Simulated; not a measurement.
# NaBiCs2Cl6, r2SCAN: a self-consistent calculation at fixed positions

Program: an electronic-structure code (development build), plane waves with its own PAW datasets. The cell is a slab in vacuum. It was generated, and needn't be a real material.

## Input

Lengths are in Å, energies in eV and positions fractional. Keys for the starting density, mixing and convergence are left out.

```yaml
crystal:
  lattice:
    - [7.528611, 0.0, 0.0]
    - [3.866932, -6.757273, 0.0]
    - [0.0, 0.0, 16.617517]
  atoms:
    - { symbol: Na, position: [0.301106, 0.284679, 0.334724] }
    - { symbol: Bi, position: [0.640207, 0.611275, 0.139394] }
    - { symbol: Cs, position: [0.299115, 0.286445, 0.048678] }
    - { symbol: Cs, position: [0.964356, 0.950037, 0.232693] }
    - { symbol: Cl, position: [0.792766, 0.28664, 0.043508] }
    - { symbol: Cl, position: [0.473453, 0.434842, 0.236085] }
    - { symbol: Cl, position: [0.46577, 0.941863, 0.23541] }
    - { symbol: Cl, position: [0.784495, 0.793248, 0.04782] }
    - { symbol: Cl, position: [0.304317, 0.783763, 0.053936] }
    - { symbol: Cl, position: [0.977696, 0.446232, 0.235477] }
kpoints:
  mp_grid: { grid: [3, 3, 1], shift: [0.5, 0.0, 0.0] }
magnetization:
  spin_polarized: false
scf:
  occupations: { method: gaussian, width: 0.0301 }
  lower_state_search: "off"
hamiltonian:
  pseudopotentials: { kind: paw }
  xc: r2scan
basis:
  ecutwfc: 500
```

## Result

- Free energy: -31789.6105 eV per cell, -3178.9610 eV per atom (its zero depends on the PAW datasets)
- Energy extrapolated to zero smearing: -31789.6105 eV per cell
- Valence electrons: 84
- k-points at the start of the run: 5
- Spin: not polarised

Electrons near each atom are the smooth valence density's integral over a sphere (radii in Å: Na 1.40, Bi 1.40, Cs 1.40, Cl 1.28). The spheres may overlap, only waves up to 11 Å⁻¹ are summed, and the values aren't ionic charges.

| Atom | Electrons |
|---|---|
| Na 1 | 8.18 |
| Bi 2 | 12.56 |
| Cs 3 | 6.66 |
| Cs 4 | 6.66 |
| Cl 5 | 6.18 |
| Cl 6 | 6.23 |
| Cl 7 | 6.22 |
| Cl 8 | 6.19 |
| Cl 9 | 6.20 |
| Cl 10 | 6.24 |

Long-wave Fourier components of the smooth valence density, as the integral over the cell of the density times exp(-iG·r), in electrons:

| h k l | d, Å | Re | Im |
|---|---|---|---|
| 0 0 1 | 16.617 | 35.9 | -56.7 |
| 0 0 2 | 8.309 | -11.1 | -26.6 |
| 0 1 0 | 6.757 | -10.7 | -0.50 |
| 1 1 0 | 6.619 | -7.20 | -7.78 |
| 1 0 0 | 6.534 | -11.1 | 1.91 |
| 0 1 1 | 6.260 | -5.65 | 16.5 |
| 0 1 -1 | 6.260 | -4.19 | 0.29 |
| 1 1 1 | 6.149 | -2.33 | -3.73 |
| 1 1 -1 | 6.149 | 8.37 | -15.6 |
| 1 0 1 | 6.081 | -4.25 | 18.0 |
| 1 0 -1 | 6.081 | -4.74 | 1.61 |
| 0 0 3 | 5.539 | 5.56 | -1.60 |
| 0 1 2 | 5.242 | 16.3 | 8.81 |
| 0 1 -2 | 5.242 | -12.0 | -4.47 |

This state isn't known to be the ground state.
